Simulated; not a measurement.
# Pd5ZnSe, BLYP: a self-consistent calculation at fixed positions

Program: an electronic-structure code (development build), plane waves with its own PAW datasets. The cell is strained, with displaced atoms. It was generated, and needn't be a real material.

## Input

Lengths are in Å, energies in eV and positions fractional. Keys for the starting density, mixing and convergence are left out.

```yaml
crystal:
  lattice:
    - [3.875623, 0.003639, 0.008668]
    - [0.003639, 3.866159, -0.001094]
    - [0.015224, -0.001921, 6.79564]
  atoms:
    - { symbol: Pd, position: [0.485865, 0.997963, 0.731599] }
    - { symbol: Pd, position: [0.997661, 0.479753, 0.723096] }
    - { symbol: Pd, position: [0.505836, 0.973156, 0.279934] }
    - { symbol: Pd, position: [0.993666, 0.503304, 0.274772] }
    - { symbol: Pd, position: [0.020526, 0.007247, 0.997971] }
    - { symbol: Zn, position: [0.476835, 0.481056, 0.998181] }
    - { symbol: Se, position: [0.018713, 0.01456, 0.49614] }
kpoints:
  mp_grid: { grid: [5, 5, 3], shift: [0.5, 0.0, 0.0] }
magnetization:
  spin_polarized: false
scf:
  occupations: { method: fermi_dirac, width: 0.0128 }
  lower_state_search: "off"
hamiltonian:
  pseudopotentials: { kind: paw }
  xc: blyp
basis:
  ecutwfc: 420
```

## Result

- Free energy: -43746.7840 eV per cell, -6249.5406 eV per atom (its zero depends on the PAW datasets)
- Energy extrapolated to zero smearing: -43746.7836 eV per cell
- Valence electrons: 118
- k-points at the start of the run: 38
- Spin: not polarised

Electrons near each atom are the smooth valence density's integral over a sphere (radii in Å: Pd 1.40, Zn 1.40, Se 1.40). The spheres may overlap, only waves up to 11 Å⁻¹ are summed, and the values aren't ionic charges.

| Atom | Electrons |
|---|---|
| Pd 1 | 17.60 |
| Pd 2 | 17.60 |
| Pd 3 | 17.59 |
| Pd 4 | 17.60 |
| Pd 5 | 17.53 |
| Zn 6 | 11.53 |
| Se 7 | 15.70 |

Long-wave Fourier components of the smooth valence density, as its integral over the cell times exp(-iG·r), in electrons:

| h k l | d, Å | Re | Im |
|---|---|---|---|
| 0 0 1 | 6.796 | 2.63 | 0.13 |
| 1 0 0 | 3.876 | 16.5 | -4.59 |
| 0 1 0 | 3.866 | 16.5 | -1.88 |
| 0 0 2 | 3.398 | -15.1 | 2.54 |
| 1 0 1 | 3.373 | -6.14 | -1.99 |
| 0 1 -1 | 3.361 | -11.2 | -1.00 |
| 1 0 -1 | 3.360 | -9.93 | -1.31 |
| 0 1 1 | 3.360 | -3.67 | -0.55 |
| 1 1 0 | 2.740 | -14.6 | -6.17 |
| 1 -1 0 | 2.735 | -13.8 | 0.99 |
| 1 0 2 | 2.561 | 11.8 | -4.66 |
| 0 1 -2 | 2.553 | 13.1 | -5.06 |
| 0 1 2 | 2.551 | 11.1 | -0.80 |
| 1 0 -2 | 2.549 | 12.4 | -2.41 |

This state isn't known to be the ground state.
